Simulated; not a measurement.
# LaB6, PBEsol: a self-consistent calculation at fixed positions

Program: an electronic-structure code (development build), plane waves with its own PAW datasets. The cell is disordered. It was generated, and needn't be a real material.

## Input

Lengths are in Å, energies in eV and positions fractional. Keys for the starting density, mixing and convergence are left out.

```yaml
crystal:
  lattice:
    - [3.803814, -0.196099, 0.541024]
    - [0.521183, 4.639761, -0.960529]
    - [0.340859, 0.054033, 4.364175]
  atoms:
    - { symbol: La, position: [0.873112, 0.593326, 0.796848] }
    - { symbol: B, position: [0.941815, 0.105923, 0.130243] }
    - { symbol: B, position: [0.510308, 0.403856, 0.35738] }
    - { symbol: B, position: [0.254629, 0.694285, 0.239148] }
    - { symbol: B, position: [0.392282, 0.17625, 0.730242] }
    - { symbol: B, position: [0.020552, 0.044639, 0.524242] }
    - { symbol: B, position: [0.631553, 0.865739, 0.396399] }
kpoints:
  mp_grid: { grid: [5, 4, 4], shift: [0.5, 0.0, 0.5] }
magnetization:
  spin_polarized: false
scf:
  occupations: { method: fermi_dirac }
  lower_state_search: "off"
hamiltonian:
  pseudopotentials: { kind: paw }
  xc: pbesol
basis:
  ecutwfc: 420
```

## Result

- Free energy: -7071.1215 eV per cell, -1010.1602 eV per atom (its zero depends on the PAW datasets)
- Energy extrapolated to zero smearing: -7071.0739 eV per cell
- Valence electrons: 29
- k-points at the start of the run: 40
- Spin: not polarised

Electrons near each atom are the smooth valence density's integral over a sphere (radii in Å: La 1.40, B 1.15). The spheres may overlap, only waves up to 11 Å⁻¹ are summed, and the values aren't ionic charges.

| Atom | Electrons |
|---|---|
| La 1 | 8.55 |
| B 2 | 2.59 |
| B 3 | 2.59 |
| B 4 | 2.81 |
| B 5 | 2.62 |
| B 6 | 2.90 |
| B 7 | 2.89 |

Long-wave Fourier components of the smooth valence density, as its integral over the cell times exp(-iG·r), in electrons:

| h k l | d, Å | Re | Im |
|---|---|---|---|
| 0 1 0 | 4.676 | -2.31 | 2.48 |
| 0 0 1 | 4.195 | -1.65 | 2.14 |
| 1 0 0 | 3.746 | 2.95 | 2.95 |
| 0 1 -1 | 3.470 | -1.70 | 3.62 |
| 1 0 1 | 3.173 | -0.33 | 3.45 |
| 1 1 0 | 3.032 | -1.65 | -0.15 |
| 0 1 1 | 2.862 | -1.72 | -1.91 |
| 1 -1 0 | 2.826 | 1.29 | -2.52 |
| 1 -1 1 | 2.734 | 3.89 | -1.03 |
| 1 1 1 | 2.529 | 0.01 | -5.29 |
| 1 0 -1 | 2.525 | 2.85 | -1.44 |
| 1 1 -1 | 2.392 | -1.12 | 4.10 |
| 0 2 0 | 2.338 | 0.90 | -2.81 |
| 0 2 -1 | 2.232 | -2.61 | -2.15 |

This state isn't known to be the ground state.
